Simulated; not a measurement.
# Se8Hg4, r2SCAN: a self-consistent calculation at fixed positions

Program: an electronic-structure code (development build), plane waves with its own PAW datasets. The cell is a known structure type with other elements put in, at an estimated volume, with no exact symmetry. It was generated, and needn't be a real material.

## Input

Lengths are in Å, energies in eV and positions fractional. Keys for the starting density, mixing and convergence are left out.

```yaml
crystal:
  lattice:
    - [8.21430845, -0.132318, -0.00419498]
    - [-0.066159, 4.15531029, 0.06399318]
    - [-0.00422568, 0.12892914, 8.18679353]
  atoms:
    - { symbol: Se, position: [0.114298, 0.181158, 0.495488] }
    - { symbol: Se, position: [0.380044, 0.672232, 0.49573] }
    - { symbol: Se, position: [0.878671, 0.812305, 0.504076] }
    - { symbol: Se, position: [0.615117, 0.321343, 0.495523] }
    - { symbol: Hg, position: [0.117262, 0.717154, 0.777567] }
    - { symbol: Hg, position: [0.372818, 0.228224, 0.223972] }
    - { symbol: Hg, position: [0.873037, 0.289449, 0.216683] }
    - { symbol: Hg, position: [0.627433, 0.779617, 0.776722] }
    - { symbol: Se, position: [0.118776, 0.74147, 0.136227] }
    - { symbol: Se, position: [0.376071, 0.239887, 0.870079] }
    - { symbol: Se, position: [0.877998, 0.259759, 0.863632] }
    - { symbol: Se, position: [0.614245, 0.760799, 0.136575] }
kpoints:
  mp_grid: { grid: [3, 4, 3], shift: [0.0, 0.0, 0.5] }
magnetization:
  spin_polarized: false
scf:
  occupations: { method: fermi_dirac }
  lower_state_search: "off"
hamiltonian:
  pseudopotentials: { kind: paw }
  xc: r2scan
basis:
  ecutwfc: 500
```

## Result

- Free energy: -99131.9349 eV per cell, -8260.9946 eV per atom (its zero depends on the PAW datasets)
- Energy extrapolated to zero smearing: -99131.7160 eV per cell
- Valence electrons: 208
- k-points at the start of the run: 19
- Spin: not polarised

Electrons near each atom are the smooth valence density's integral over a sphere (radii in Å: Se 1.40, Hg 1.40). The spheres may overlap, only waves up to 11 Å⁻¹ are summed, and the values aren't ionic charges.

| Atom | Electrons |
|---|---|
| Se 1 | 14.90 |
| Se 2 | 14.87 |
| Se 3 | 14.90 |
| Se 4 | 14.87 |
| Hg 5 | 18.45 |
| Hg 6 | 18.43 |
| Hg 7 | 18.44 |
| Hg 8 | 18.42 |
| Se 9 | 14.81 |
| Se 10 | 14.79 |
| Se 11 | 14.83 |
| Se 12 | 14.80 |

Long-wave Fourier components of the smooth valence density, as its integral over the cell times exp(-iG·r), in electrons:

| h k l | d, Å | Re | Im |
|---|---|---|---|
| 1 0 0 | 8.211 | 0.66 | 0.54 |
| 0 0 1 | 8.184 | -6.91 | -1.16 |
| 1 0 -1 | 5.797 | 2.21 | -2.06 |
| 1 0 1 | 5.796 | -1.44 | 1.84 |
| 0 1 0 | 4.152 | -3.08 | 0.01 |
| 2 0 0 | 4.106 | 8.28 | 0.38 |
| 0 0 2 | 4.092 | -12.6 | 0.68 |
| 1 -1 0 | 3.754 | 6.44 | -0.51 |
| 0 1 1 | 3.750 | -19.1 | 0.61 |
| 2 0 -1 | 3.670 | -21.8 | 0.66 |
| 2 0 1 | 3.669 | 17.1 | 0.83 |
| 1 0 -2 | 3.663 | -2.42 | 0.36 |
| 1 0 2 | 3.662 | 0.65 | -2.06 |
| 1 1 0 | 3.659 | 4.00 | 0.81 |

This state isn't known to be the ground state.
